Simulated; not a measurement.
# O4Zr2, PBE: a self-consistent calculation at fixed positions

Program: an electronic-structure code (development build), plane waves with its own PAW datasets. The cell is strained, with displaced atoms. It was generated, and needn't be a real material.

## Input

Lengths are in Å, energies in eV and positions fractional. Keys for the starting density, mixing and convergence are left out.

```yaml
crystal:
  lattice:
    - [3.57132592, 0.00605209, 0.00134144]
    - [0.00605209, 3.5689519, -0.01569093]
    - [0.00193535, -0.02263808, 5.25762383]
  atoms:
    - { symbol: O, position: [0.02557021, 0.50553374, 0.02740543] }
    - { symbol: O, position: [0.01388209, 0.50606739, 0.55797104] }
    - { symbol: O, position: [0.52579157, 0.03079979, 0.45361159] }
    - { symbol: O, position: [0.52711782, 0.00572008, 0.95874445] }
    - { symbol: Zr, position: [0.00591607, 0.02408503, 0.01989625] }
    - { symbol: Zr, position: [0.49659711, 0.4959881, 0.48173427] }
kpoints:
  mp_grid: { grid: [5, 5, 4], shift: [0.0, 0.0, 0.5] }
magnetization:
  spin_polarized: false
scf:
  occupations: { method: cold, width: 0.2558 }
  lower_state_search: "off"
hamiltonian:
  pseudopotentials: { kind: paw }
  xc: pbe
basis:
  ecutwfc: 420
```

## Result

- Free energy: -10636.6973 eV per cell, -1772.7829 eV per atom (its zero depends on the PAW datasets)
- Energy extrapolated to zero smearing: -10636.6973 eV per cell
- Valence electrons: 48
- k-points at the start of the run: 50
- Spin: not polarised

Electrons near each atom are the smooth valence density's integral over a sphere (radii in Å: O 0.95, Zr 1.40). The spheres may overlap, only waves up to 11 Å⁻¹ are summed, and the values aren't ionic charges.

| Atom | Electrons |
|---|---|
| O 1 | 6.08 |
| O 2 | 5.99 |
| O 3 | 6.10 |
| O 4 | 6.03 |
| Zr 5 | 12.22 |
| Zr 6 | 12.19 |

Long-wave Fourier components of the smooth valence density, as its integral over the cell times exp(-iG·r), in electrons:

| h k l | d, Å | Re | Im |
|---|---|---|---|
| 0 0 1 | 5.258 | 0.35 | -1.31 |
| 1 0 0 | 3.571 | 0.05 | 0.01 |
| 0 1 0 | 3.569 | -0.19 | -2.03 |
| 0 1 -1 | 2.965 | 11.9 | 0.94 |
| 1 0 1 | 2.955 | 11.8 | 0.54 |
| 1 0 -1 | 2.953 | 11.8 | -1.28 |
| 0 1 1 | 2.941 | 11.0 | -1.05 |
| 0 0 2 | 2.629 | 24.5 | 0.06 |
| 1 1 0 | 2.529 | -6.26 | 2.87 |
| 1 -1 0 | 2.520 | -6.57 | 1.65 |
| 1 1 -1 | 2.284 | -0.46 | 0.39 |
| 1 -1 1 | 2.279 | -0.29 | -0.17 |
| 1 1 1 | 2.274 | -0.36 | -2.74 |
| 1 -1 -1 | 2.267 | -0.10 | 2.86 |

This state isn't known to be the ground state.
